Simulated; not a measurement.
# Pt3Mo3P3, r2SCAN: a self-consistent calculation at fixed positions

Program: an electronic-structure code (development build), plane waves with its own PAW datasets. The cell is a known structure type with other elements put in, then strained and with its atoms displaced. It was generated, and needn't be a real material.

## Input

Lengths are in Å, energies in eV and positions fractional. Keys for the starting density, mixing and convergence are left out.

```yaml
crystal:
  lattice:
    - [2.985503, 5.184039, -0.006854]
    - [-2.980242, 5.181002, 0.013472]
    - [-0.012845, 0.002415, 3.783722]
  atoms:
    - { symbol: Pt, position: [0.250964, 0.759316, 0.001473] }
    - { symbol: Pt, position: [0.756942, 0.991893, 0.99086] }
    - { symbol: Pt, position: [0.012484, 0.247437, 0.006755] }
    - { symbol: Mo, position: [0.59766, 0.410038, 0.499575] }
    - { symbol: Mo, position: [0.415715, 0.007555, 0.482509] }
    - { symbol: Mo, position: [0.985533, 0.60622, 0.506782] }
    - { symbol: P, position: [0.340617, 0.322618, 0.014922] }
    - { symbol: P, position: [0.660545, 0.66945, 0.035488] }
    - { symbol: P, position: [0.979646, 0.025089, 0.499266] }
kpoints:
  mp_grid: { grid: [4, 4, 5], shift: [0.0, 0.0, 0.5] }
magnetization:
  spin_polarized: false
scf:
  occupations: { method: fermi_dirac }
  lower_state_search: "off"
hamiltonian:
  pseudopotentials: { kind: paw }
  xc: r2scan
basis:
  ecutwfc: 500
```

## Result

- Free energy: -54791.7052 eV per cell, -6087.9672 eV per atom (its zero depends on the PAW datasets)
- Energy extrapolated to zero smearing: -54791.6204 eV per cell
- Valence electrons: 111
- k-points at the start of the run: 42
- Spin: not polarised

Electrons near each atom are the smooth valence density's integral over a sphere (radii in Å: Pt 1.40, Mo 1.40, P 1.39). The spheres may overlap, only waves up to 11 Å⁻¹ are summed, and the values aren't ionic charges.

| Atom | Electrons |
|---|---|
| Pt 1 | 17.75 |
| Pt 2 | 17.88 |
| Pt 3 | 17.86 |
| Mo 4 | 12.99 |
| Mo 5 | 12.97 |
| Mo 6 | 12.88 |
| P 7 | 5.65 |
| P 8 | 5.76 |
| P 9 | 5.92 |

Long-wave Fourier components of the smooth valence density, as its integral over the cell times exp(-iG·r), in electrons:

| h k l | d, Å | Re | Im |
|---|---|---|---|
| 1 1 0 | 5.183 | 5.73 | -0.75 |
| 1 0 0 | 5.173 | 7.49 | 1.10 |
| 0 1 0 | 5.168 | 9.20 | 0.53 |
| 0 0 1 | 3.784 | 12.8 | -1.47 |
| 0 1 1 | 3.062 | 12.9 | 0.28 |
| 1 0 -1 | 3.062 | 14.0 | -3.52 |
| 1 1 1 | 3.058 | 10.3 | -0.26 |
| 1 1 -1 | 3.054 | 14.1 | -1.63 |
| 1 0 1 | 3.046 | 11.9 | -1.51 |
| 0 1 -1 | 3.043 | 13.8 | 0.74 |
| 2 1 0 | 2.991 | -16.7 | -6.02 |
| 1 2 0 | 2.989 | -16.2 | 7.56 |
| 1 -1 0 | 2.983 | -12.8 | 4.69 |
| 2 2 0 | 2.591 | 3.47 | -1.54 |

This state isn't known to be the ground state.
